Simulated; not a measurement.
# Ba2Ge4, PBE: a self-consistent calculation at fixed positions

Program: an electronic-structure code (development build), plane waves with its own PAW datasets. The cell is strained, with displaced atoms. It was generated, and needn't be a real material.

## Input

Lengths are in Å, energies in eV and positions fractional. Keys for the starting density, mixing and convergence are left out.

```yaml
crystal:
  lattice:
    - [-0.012475, 4.706001, -0.005794]
    - [4.712899, -0.012475, -0.005305]
    - [2.358429, 2.355738, -7.325634]
  atoms:
    - { symbol: Ba, position: [0.016782, 0.9935, 0.012896] }
    - { symbol: Ba, position: [0.751259, 0.23883, 0.488075] }
    - { symbol: Ge, position: [0.394879, 0.422958, 0.158581] }
    - { symbol: Ge, position: [0.132742, 0.690056, 0.678543] }
    - { symbol: Ge, position: [0.32469, 0.826045, 0.330166] }
    - { symbol: Ge, position: [0.593065, 0.595507, 0.827857] }
kpoints:
  mp_grid: { grid: [4, 4, 3], shift: [0.5, 0.0, 0.5] }
magnetization:
  spin_polarized: false
scf:
  occupations: { method: fermi_dirac }
  lower_state_search: "off"
hamiltonian:
  pseudopotentials: { kind: paw }
  xc: pbe
basis:
  ecutwfc: 420
```

## Result

- Free energy: -29081.8572 eV per cell, -4846.9762 eV per atom (its zero depends on the PAW datasets)
- Energy extrapolated to zero smearing: -29081.8196 eV per cell
- Valence electrons: 76
- k-points at the start of the run: 24
- Spin: not polarised

Electrons near each atom are the smooth valence density's integral over a sphere (radii in Å: Ba 1.40, Ge 1.40). The spheres may overlap, only waves up to 11 Å⁻¹ are summed, and the values aren't ionic charges.

| Atom | Electrons |
|---|---|
| Ba 1 | 7.42 |
| Ba 2 | 7.39 |
| Ge 3 | 13.01 |
| Ge 4 | 12.96 |
| Ge 5 | 12.95 |
| Ge 6 | 13.02 |

Long-wave Fourier components of the smooth valence density, as its integral over the cell times exp(-iG·r), in electrons:

| h k l | d, Å | Re | Im |
|---|---|---|---|
| 0 0 1 | 7.320 | 1.25 | -0.38 |
| 0 1 1 | 4.489 | -16.8 | -12.3 |
| 1 0 1 | 4.483 | -17.1 | 11.7 |
| 0 1 0 | 4.483 | -12.5 | 16.6 |
| 1 0 0 | 4.477 | -10.4 | -14.4 |
| 0 0 2 | 3.660 | -13.7 | -0.26 |
| 0 1 2 | 3.394 | 3.87 | -8.46 |
| 1 0 2 | 3.392 | 1.00 | 3.01 |
| 0 1 -1 | 3.386 | 4.28 | 3.57 |
| 1 0 -1 | 3.383 | 6.09 | -6.80 |
| 1 -1 0 | 3.339 | 0.49 | -2.01 |
| 1 1 1 | 3.321 | -0.08 | -1.80 |
| 1 -1 1 | 3.038 | 29.6 | 2.62 |
| 1 -1 -1 | 3.038 | 21.0 | 0.92 |

This state isn't known to be the ground state.
